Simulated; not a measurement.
# CsHgBr3, r2SCAN: a self-consistent calculation at fixed positions

Program: an electronic-structure code (development build), plane waves with its own PAW datasets. The cell is strained, with displaced atoms. It was generated, and needn't be a real material.

## Input

Lengths are in Å, energies in eV and positions fractional. Keys for the starting density, mixing and convergence are left out.

```yaml
crystal:
  lattice:
    - [5.611593, -0.019199, -0.125933]
    - [-0.019199, 5.64572, -0.038312]
    - [-0.125933, -0.038312, 5.574743]
  atoms:
    - { symbol: Cs, position: [0.997506, 0.995129, 0.993842] }
    - { symbol: Hg, position: [0.499495, 0.542895, 0.468108] }
    - { symbol: Br, position: [0.97965, 0.533772, 0.507325] }
    - { symbol: Br, position: [0.478933, 0.029237, 0.481033] }
    - { symbol: Br, position: [0.4943, 0.514609, 0.00865] }
kpoints:
  mp_grid: { grid: [3, 3, 3], shift: [0.0, 0.5, 0.5] }
magnetization:
  spin_polarized: false
scf:
  occupations: { method: fermi_dirac }
  lower_state_search: "off"
hamiltonian:
  pseudopotentials: { kind: paw }
  xc: r2scan
basis:
  ecutwfc: 500
```

## Result

- Free energy: -27898.0282 eV per cell, -5579.6056 eV per atom (its zero depends on the PAW datasets)
- Energy extrapolated to zero smearing: -27898.0249 eV per cell
- Valence electrons: 50
- k-points at the start of the run: 14
- Spin: not polarised

Electrons near each atom are the smooth valence density's integral over a sphere (radii in Å: Cs 1.40, Hg 1.40, Br 1.40). The spheres may overlap, only waves up to 11 Å⁻¹ are summed, and the values aren't ionic charges.

| Atom | Electrons |
|---|---|
| Cs 1 | 6.67 |
| Hg 2 | 18.45 |
| Br 3 | 6.09 |
| Br 4 | 6.08 |
| Br 5 | 6.11 |

Long-wave Fourier components of the smooth valence density, as its integral over the cell times exp(-iG·r), in electrons:

| h k l | d, Å | Re | Im |
|---|---|---|---|
| 0 1 0 | 5.645 | -15.7 | 5.41 |
| 1 0 0 | 5.607 | -16.3 | -0.17 |
| 0 0 1 | 5.570 | -15.9 | -3.86 |
| 1 0 -1 | 4.044 | 15.2 | -4.18 |
| 1 -1 0 | 3.993 | 15.1 | 1.72 |
| 0 1 -1 | 3.993 | 13.8 | -6.10 |
| 1 1 0 | 3.964 | 14.7 | -3.39 |
| 0 1 1 | 3.938 | 15.0 | -0.89 |
| 1 0 1 | 3.865 | 14.6 | 4.00 |
| 1 1 -1 | 3.295 | 1.67 | 5.37 |
| 1 -1 -1 | 3.280 | -0.11 | 1.39 |
| 1 -1 1 | 3.212 | 0.95 | -3.38 |
| 1 1 1 | 3.168 | -0.27 | 0.59 |
| 0 2 0 | 2.823 | 19.9 | -8.36 |

This state isn't known to be the ground state.
